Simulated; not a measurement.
# RbHgF3, PBE: a self-consistent calculation at fixed positions

Program: an electronic-structure code (development build), plane waves with its own PAW datasets. The cell is a known structure type with other elements put in, then strained and with its atoms displaced. It was generated, and needn't be a real material.

## Input

Lengths are in Å, energies in eV and positions fractional. Keys for the starting density, mixing and convergence are left out.

```yaml
crystal:
  lattice:
    - [4.628197, 0.022715, -0.027714]
    - [0.022715, 4.611804, 0.163503]
    - [-0.027714, 0.163503, 4.585145]
  atoms:
    - { symbol: Rb, position: [0.038961, 0.015589, 0.997119] }
    - { symbol: Hg, position: [0.465229, 0.46789, 0.532982] }
    - { symbol: F, position: [0.964982, 0.471493, 0.499074] }
    - { symbol: F, position: [0.48649, 0.981581, 0.47183] }
    - { symbol: F, position: [0.534943, 0.493097, 0.993347] }
kpoints:
  mp_grid: { grid: [4, 4, 4], shift: [0.5, 0.0, 0.5] }
magnetization:
  spin_polarized: false
scf:
  occupations: { method: fermi_dirac }
  lower_state_search: "off"
hamiltonian:
  pseudopotentials: { kind: paw }
  xc: pbe
basis:
  ecutwfc: 420
```

## Result

- Free energy: -19507.1605 eV per cell, -3901.4321 eV per atom (its zero depends on the PAW datasets)
- Energy extrapolated to zero smearing: -19507.1604 eV per cell
- Valence electrons: 50
- k-points at the start of the run: 32
- Spin: not polarised

Electrons near each atom are the smooth valence density's integral over a sphere (radii in Å: Rb 1.40, Hg 1.40, F 0.96). The spheres may overlap, only waves up to 11 Å⁻¹ are summed, and the values aren't ionic charges.

| Atom | Electrons |
|---|---|
| Rb 1 | 7.44 |
| Hg 2 | 18.40 |
| F 3 | 6.64 |
| F 4 | 6.64 |
| F 5 | 6.66 |

Long-wave Fourier components of the smooth valence density, as the integral over the cell of the density times exp(-iG·r), in electrons:

| h k l | d, Å | Re | Im |
|---|---|---|---|
| 1 0 0 | 4.628 | -16.0 | -2.70 |
| 0 1 0 | 4.603 | -15.8 | -4.48 |
| 0 0 1 | 4.576 | -15.8 | 2.47 |
| 0 1 1 | 3.367 | 12.7 | -1.57 |
| 1 1 0 | 3.281 | 11.2 | -0.52 |
| 1 0 -1 | 3.275 | 11.1 | 4.04 |
| 1 -1 0 | 3.247 | 11.8 | -1.99 |
| 1 0 1 | 3.234 | 11.9 | 0.36 |
| 0 1 -1 | 3.136 | 10.5 | 5.94 |
| 1 -1 -1 | 2.725 | 7.64 | -5.63 |
| 1 1 1 | 2.721 | 6.99 | -0.34 |
| 1 1 -1 | 2.615 | 8.91 | -6.75 |
| 1 -1 1 | 2.577 | 7.42 | 1.49 |
| 2 0 0 | 2.314 | 23.9 | 3.67 |

This state isn't known to be the ground state.
